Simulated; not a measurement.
# Cu5Tb, PBE: a self-consistent calculation at fixed positions

Program: an electronic-structure code (development build), plane waves with its own PAW datasets. The cell is a known structure type with other elements put in, at an estimated volume. It was generated, and needn't be a real material.

## Input

Lengths are in Å, energies in eV and positions fractional. Keys for the starting density, mixing and convergence are left out.

```yaml
crystal:
  lattice:
    - [0.0, 3.49652459, 3.49652459]
    - [3.49652459, 0.0, 3.49652459]
    - [3.49652459, 3.49652459, 0.0]
  atoms:
    - { symbol: Cu, position: [0.625, 0.625, 0.625] }
    - { symbol: Cu, position: [0.125, 0.625, 0.625] }
    - { symbol: Cu, position: [0.625, 0.625, 0.125] }
    - { symbol: Cu, position: [0.625, 0.125, 0.625] }
    - { symbol: Tb, position: [0.0, 0.0, 0.0] }
    - { symbol: Cu, position: [0.25, 0.25, 0.25] }
kpoints:
  mp_grid: { grid: [5, 5, 5], shift: [0.0, 0.0, 0.0] }
magnetization:
  spin_polarized: true
scf:
  occupations: { method: fermi_dirac }
hamiltonian:
  pseudopotentials: { kind: paw }
  xc: pbe
basis:
  ecutwfc: 420
```

## Result

- Free energy: -43070.5720 eV per cell, -7178.4287 eV per atom (its zero depends on the PAW datasets)
- Energy extrapolated to zero smearing: -43070.4301 eV per cell
- Valence electrons: 114
- k-points at the start of the run: 10
- Spin: collinear
- Total spin moment of the cell: about 6.0 μB

Electrons near each atom are the smooth valence density's integral over a sphere (radii in Å: Cu 1.40, Tb 1.40). The spheres may overlap, only waves up to 11 Å⁻¹ are summed, and the values aren't ionic charges. The spin moments are the program's own, from other spheres that don't overlap.

| Atom | Electrons | Spin moment, μB |
|---|---|---|
| Cu 1 | 18.82 | 0.01 |
| Cu 2 | 18.82 | 0.01 |
| Cu 3 | 18.82 | 0.01 |
| Cu 4 | 18.82 | 0.01 |
| Tb 5 | 16.68 | 5.92 |
| Cu 6 | 18.21 | -0.01 |

Long-wave Fourier components of the smooth valence density, as its integral over the cell times exp(-iG·r), in electrons:

| h k l | d, Å | Re | Im |
|---|---|---|---|
| 0 1 0 | 4.037 | -9.01 | 6.72 |
| 1 0 0 | 4.037 | -9.01 | 6.72 |
| 1 1 1 | 4.037 | -9.01 | -6.72 |
| 0 0 1 | 4.037 | -9.01 | 6.72 |
| 0 1 1 | 3.497 | -2.70 | 0.00 |
| 1 0 1 | 3.497 | -2.70 | 0.00 |
| 1 1 0 | 3.497 | -2.70 | 0.00 |
| 1 2 1 | 2.472 | 22.8 | 0.00 |
| 2 1 1 | 2.472 | 22.8 | 0.00 |
| 0 1 -1 | 2.472 | 22.8 | 0.00 |
| 1 0 -1 | 2.472 | 22.8 | 0.00 |
| 1 1 2 | 2.472 | 22.8 | 0.00 |
| 1 -1 0 | 2.472 | 22.8 | 0.00 |
| 0 1 2 | 2.108 | 24.8 | 28.5 |

This state isn't known to be the ground state. An open f shell has many self-consistent states, and a run often ends in a higher one.
